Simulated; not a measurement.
# Ba3Rh3O9, PBE: a self-consistent calculation at fixed positions

Program: an electronic-structure code (development build), plane waves with its own PAW datasets. The cell is a known structure type with other elements put in, then strained and with its atoms displaced. It was generated, and needn't be a real material.

## Input

Lengths are in Å, energies in eV and positions fractional. Keys for the starting density, mixing and convergence are left out.

```yaml
crystal:
  lattice:
    - [3.011839, 5.155217, -0.08889]
    - [-2.882226, 5.080385, -0.069884]
    - [-0.067005, -3.526656, 7.307745]
  atoms:
    - { symbol: Ba, position: [0.006778, 0.000379, 0.00432] }
    - { symbol: Rh, position: [0.501346, 0.494806, 0.503144] }
    - { symbol: Ba, position: [0.225525, 0.209534, 0.653705] }
    - { symbol: Ba, position: [0.780134, 0.778766, 0.362171] }
    - { symbol: O, position: [0.49766, 0.497486, 0.004047] }
    - { symbol: O, position: [0.000426, 0.512878, 0.004998] }
    - { symbol: O, position: [0.505535, 0.009175, 0.005843] }
    - { symbol: Rh, position: [0.365704, 0.363884, 0.099706] }
    - { symbol: Rh, position: [0.63817, 0.626673, 0.898404] }
    - { symbol: O, position: [0.744635, 0.189523, 0.656525] }
    - { symbol: O, position: [0.74136, 0.738719, 0.671198] }
    - { symbol: O, position: [0.212321, 0.726586, 0.664889] }
    - { symbol: O, position: [0.286202, 0.794331, 0.338987] }
    - { symbol: O, position: [0.80923, 0.251354, 0.328208] }
    - { symbol: O, position: [0.284614, 0.256659, 0.338377] }
kpoints:
  mp_grid: { grid: [4, 4, 3], shift: [0.5, 0.5, 0.0] }
magnetization:
  spin_polarized: false
scf:
  occupations: { method: fermi_dirac }
  lower_state_search: "off"
hamiltonian:
  pseudopotentials: { kind: paw }
  xc: pbe
basis:
  ecutwfc: 420
```

## Result

- Free energy: -42160.6462 eV per cell, -2810.7097 eV per atom (its zero depends on the PAW datasets)
- Energy extrapolated to zero smearing: -42160.3923 eV per cell
- Valence electrons: 135
- k-points at the start of the run: 24
- Spin: not polarised

Electrons near each atom are the smooth valence density's integral over a sphere (radii in Å: Ba 1.40, Rh 1.40, O 0.95). The spheres may overlap, only waves up to 11 Å⁻¹ are summed, and the values aren't ionic charges.

| Atom | Electrons |
|---|---|
| Ba 1 | 7.35 |
| Rh 2 | 16.09 |
| Ba 3 | 7.37 |
| Ba 4 | 7.38 |
| O 5 | 5.74 |
| O 6 | 5.77 |
| O 7 | 5.79 |
| Rh 8 | 17.07 |
| Rh 9 | 16.64 |
| O 10 | 5.49 |
| O 11 | 5.48 |
| O 12 | 5.49 |
| O 13 | 5.48 |
| O 14 | 5.46 |
| O 15 | 5.49 |

Long-wave Fourier components of the smooth valence density, as its integral over the cell times exp(-iG·r), in electrons:

| h k l | d, Å | Re | Im |
|---|---|---|---|
| 0 0 1 | 7.252 | 6.99 | 0.14 |
| 1 1 -1 | 5.014 | -27.5 | 0.17 |
| 1 0 0 | 5.000 | -28.7 | 0.23 |
| 0 1 0 | 4.909 | -26.9 | -0.73 |
| 1 0 -1 | 4.702 | 10.5 | -0.96 |
| 0 1 -1 | 4.600 | 9.19 | 0.31 |
| 1 1 0 | 4.574 | 9.19 | 1.14 |
| 1 1 -2 | 3.785 | -15.3 | 2.86 |
| 1 0 1 | 3.706 | -13.9 | 0.44 |
| 0 1 1 | 3.682 | -16.2 | -1.01 |
| 0 0 2 | 3.626 | 21.8 | -1.30 |
| 1 0 -2 | 3.362 | -1.90 | 0.29 |
| 0 1 -2 | 3.314 | -2.29 | -0.19 |
| 1 1 1 | 3.264 | -3.08 | 0.32 |

This state isn't known to be the ground state.
